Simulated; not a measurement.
# Cu2Rh2As4AuN, r2SCAN: a self-consistent calculation at fixed positions

Program: an electronic-structure code (development build), plane waves with its own PAW datasets. The cell is a stack of two films. It was generated, and needn't be a real material.

## Input

Lengths are in Å, energies in eV and positions fractional. Keys for the starting density, mixing and convergence are left out.

```yaml
crystal:
  lattice:
    - [3.449206, -0.003573, 0.013712]
    - [0.004259, -4.109687, 0.018383]
    - [0.045007, -0.050623, 11.250177]
  atoms:
    - { symbol: Cu, position: [0.996134, 0.811405, 0.293051], spin: 1.0 }
    - { symbol: Cu, position: [0.591985, 0.281797, 0.323967], spin: 1.0 }
    - { symbol: Rh, position: [0.03971, 0.218277, 0.081981], spin: 1.0 }
    - { symbol: Rh, position: [0.518275, 0.805672, 0.512565], spin: 1.0 }
    - { symbol: As, position: [0.067651, 0.802411, 0.700805] }
    - { symbol: As, position: [0.479248, 0.283486, 0.707679] }
    - { symbol: As, position: [0.543255, 0.762574, 0.175787] }
    - { symbol: As, position: [0.075999, 0.262126, 0.437719] }
    - { symbol: Au, position: [0.651415, 0.64186, 0.910628] }
    - { symbol: "N", position: [0.657422, 0.15595, 0.908947] }
kpoints:
  mp_grid: { grid: [5, 5, 2], shift: [0.5, 0.0, 0.5] }
magnetization:
  spin_polarized: true
scf:
  occupations: { method: cold, width: 0.0286 }
hamiltonian:
  pseudopotentials: { kind: paw }
  xc: r2scan
basis:
  ecutwfc: 500
```

## Result

- Free energy: -59093.1198 eV per cell, -5909.3120 eV per atom (its zero depends on the PAW datasets)
- Energy extrapolated to zero smearing: -59093.1200 eV per cell
- Valence electrons: 156
- k-points at the start of the run: 25
- Spin: collinear
- Total spin moment of the cell: about -0.9 μB

Electrons near each atom are the smooth valence density's integral over a sphere (radii in Å: Cu 1.40, Rh 1.40, As 1.40, Au 1.40, N 1.02). The spheres may overlap, only waves up to 11 Å⁻¹ are summed, and the values aren't ionic charges. The spin moments are the program's own, from other spheres that don't overlap.

| Atom | Electrons | Spin moment, μB |
|---|---|---|
| Cu 1 | 19.13 | 0.00 |
| Cu 2 | 19.13 | -0.01 |
| Rh 3 | 15.89 | -0.33 |
| Rh 4 | 16.12 | 0.05 |
| As 5 | 14.08 | 0.00 |
| As 6 | 14.01 | 0.00 |
| As 7 | 14.40 | -0.01 |
| As 8 | 14.48 | 0.01 |
| Au 9 | 17.99 | -0.08 |
| N 10 | 4.67 | -0.46 |

Long-wave Fourier components of the smooth valence density, as its integral over the cell times exp(-iG·r), in electrons:

| h k l | d, Å | Re | Im |
|---|---|---|---|
| 0 0 1 | 11.250 | -10.9 | -19.6 |
| 0 0 2 | 5.625 | -14.7 | 11.2 |
| 0 1 0 | 4.110 | 4.60 | 6.14 |
| 0 1 1 | 3.871 | -11.7 | -4.36 |
| 0 1 -1 | 3.849 | -2.72 | 8.87 |
| 0 0 3 | 3.750 | 14.7 | -1.63 |
| 1 0 0 | 3.449 | -8.97 | 12.9 |
| 0 1 2 | 3.333 | 4.58 | -17.9 |
| 1 0 1 | 3.305 | 6.90 | 1.06 |
| 0 1 -2 | 3.304 | -9.69 | 1.21 |
| 1 0 -1 | 3.290 | -3.92 | 21.0 |
| 1 0 2 | 2.951 | -18.0 | -3.90 |
| 1 0 -2 | 2.930 | 16.1 | 2.91 |
| 0 0 4 | 2.812 | 3.51 | 9.09 |

This state isn't known to be the ground state.
